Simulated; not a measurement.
# CuAuSb2, r2SCAN +U with spin-orbit coupling: a self-consistent calculation at fixed positions

Program: an electronic-structure code (development build), plane waves with its own PAW datasets. The cell is a known structure type with other elements put in, then strained and with its atoms displaced. It was generated, and needn't be a real material.

## Input

Lengths are in Å, energies in eV and positions fractional. Keys for the starting density, mixing and convergence are left out.

```yaml
crystal:
  lattice:
    - [4.337347, -0.005077, 0.003081]
    - [-2.173071, 3.600908, 0.000508]
    - [0.003908, 0.003001, 5.207374]
  atoms:
    - { symbol: Cu, position: [0.982915, 0.993527, 0.006307] }
    - { symbol: Au, position: [0.002582, 0.986463, 0.486254] }
    - { symbol: Sb, position: [0.32277, 0.684745, 0.29158] }
    - { symbol: Sb, position: [0.685702, 0.345453, 0.755154] }
kpoints:
  mp_grid: { grid: [5, 5, 4], shift: [0.5, 0.0, 0.5] }
magnetization:
  noncollinear: true
  spin_orbit: true
scf:
  occupations: { method: cold, width: 0.0296 }
hamiltonian:
  pseudopotentials: { kind: paw_fr }
  xc: r2scan
  hubbard:
    projectors: all-electron-ortho-atomic
    sites: [{ species: Au, l: d, u_eff: 6.92 }]
basis:
  ecutwfc: 500
```

## Result

- Free energy: -32742.9179 eV per cell, -8185.7295 eV per atom (its zero depends on the PAW datasets)
- Energy extrapolated to zero smearing: -32742.9180 eV per cell
- Valence electrons: 68
- k-points at the start of the run: 50
- Spin: spinor wavefunctions, with every site's spin moment under 0.01 μB

Electrons near each atom are the smooth valence density's integral over a sphere (radii in Å: Cu 1.40, Au 1.40, Sb 1.40). The spheres may overlap, only waves up to 11 Å⁻¹ are summed, and the values aren't ionic charges.

| Atom | Electrons |
|---|---|
| Cu 1 | 18.61 |
| Au 2 | 18.31 |
| Sb 3 | 13.18 |
| Sb 4 | 13.11 |

Eigenvalues of the Hubbard occupation matrices (spin and orbital together):

- Au 2 5d: 0.94 0.94 0.96 0.96 0.97 0.97 0.99 0.99 0.99 0.99

Long-wave Fourier components of the smooth valence density, as its integral over the cell times exp(-iG·r), in electrons:

| h k l | d, Å | Re | Im |
|---|---|---|---|
| 0 0 1 | 5.207 | -1.48 | -1.66 |
| 1 -1 0 | 3.719 | 17.3 | -1.17 |
| 1 0 0 | 3.711 | 20.9 | 1.71 |
| 0 1 0 | 3.598 | 19.4 | 2.72 |
| 1 -1 1 | 3.027 | 18.2 | -0.64 |
| 1 -1 -1 | 3.025 | -9.86 | 1.01 |
| 1 0 1 | 3.025 | -12.2 | 2.78 |
| 1 0 -1 | 3.019 | 19.5 | 5.40 |
| 0 1 1 | 2.962 | 18.7 | -5.82 |
| 0 1 -1 | 2.959 | -11.4 | 0.45 |
| 0 0 2 | 2.604 | 9.07 | 5.10 |
| 2 -1 0 | 2.169 | 32.5 | 1.67 |
| 1 -1 2 | 2.134 | 24.6 | -0.71 |
| 1 0 2 | 2.133 | 27.0 | -0.86 |

This state isn't known to be the ground state.
